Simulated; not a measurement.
# Ho, r2SCAN: a self-consistent calculation at fixed positions

Program: an electronic-structure code (development build), plane waves with its own PAW datasets. The cell is a known structure type with other elements put in, then strained and with its atoms displaced. It was generated, and needn't be a real material.

## Input

Lengths are in Å, energies in eV and positions fractional. Keys for the starting density, mixing and convergence are left out.

```yaml
crystal:
  lattice:
    - [-1.970307, 2.042812, 1.663456]
    - [1.962463, -2.000091, 1.602162]
    - [1.980916, 2.0107, -1.611671]
  atoms:
    - { symbol: Ho, position: [0.997411, 0.042837, 0.005034], spin: 4.0 }
kpoints:
  mp_grid: { grid: [7, 7, 6], shift: [0.5, 0.0, 0.0] }
magnetization:
  spin_polarized: true
scf:
  occupations: { method: fermi_dirac }
hamiltonian:
  pseudopotentials: { kind: paw }
  xc: r2scan
basis:
  ecutwfc: 500
```

## Result

- Free energy: -11331.6900 eV per cell, -11331.6900 eV per atom (its zero depends on the PAW datasets)
- Energy extrapolated to zero smearing: -11331.6521 eV per cell
- Valence electrons: 21
- k-points at the start of the run: 148
- Spin: collinear
- Total spin moment of the cell: about 4.2 μB

Electrons near each atom are the smooth valence density's integral over a sphere (radii in Å: Ho 1.40). The spheres may overlap, only waves up to 11 Å⁻¹ are summed, and the values aren't ionic charges. The spin moments are the program's own, from other spheres that don't overlap.

| Atom | Electrons | Spin moment, μB |
|---|---|---|
| Ho 1 | 18.99 | 4.05 |

Long-wave Fourier components of the smooth valence density, as its integral over the cell times exp(-iG·r), in electrons:

| h k l | d, Å | Re | Im |
|---|---|---|---|
| 0 0 1 | 2.834 | 12.8 | -0.41 |
| 1 -1 0 | 2.818 | 12.3 | 3.60 |
| 1 0 0 | 2.575 | 11.9 | 0.19 |
| 1 0 -1 | 2.521 | 11.7 | 0.56 |
| 0 1 -1 | 2.511 | 11.4 | -2.75 |
| 0 1 0 | 2.509 | 11.3 | -3.11 |
| 1 -1 1 | 2.026 | 9.23 | 2.39 |
| 1 -1 -1 | 1.972 | 8.77 | 2.88 |
| 1 1 -1 | 1.632 | 6.80 | -1.53 |
| 1 0 1 | 1.595 | 6.65 | -0.10 |
| 2 -1 0 | 1.592 | 6.35 | 1.98 |
| 0 1 -2 | 1.567 | 6.32 | -1.32 |
| 2 -1 -1 | 1.566 | 6.09 | 2.11 |
| 0 1 1 | 1.565 | 6.15 | -1.91 |

This state isn't known to be the ground state. An open f shell has many self-consistent states, and a run often ends in a higher one.
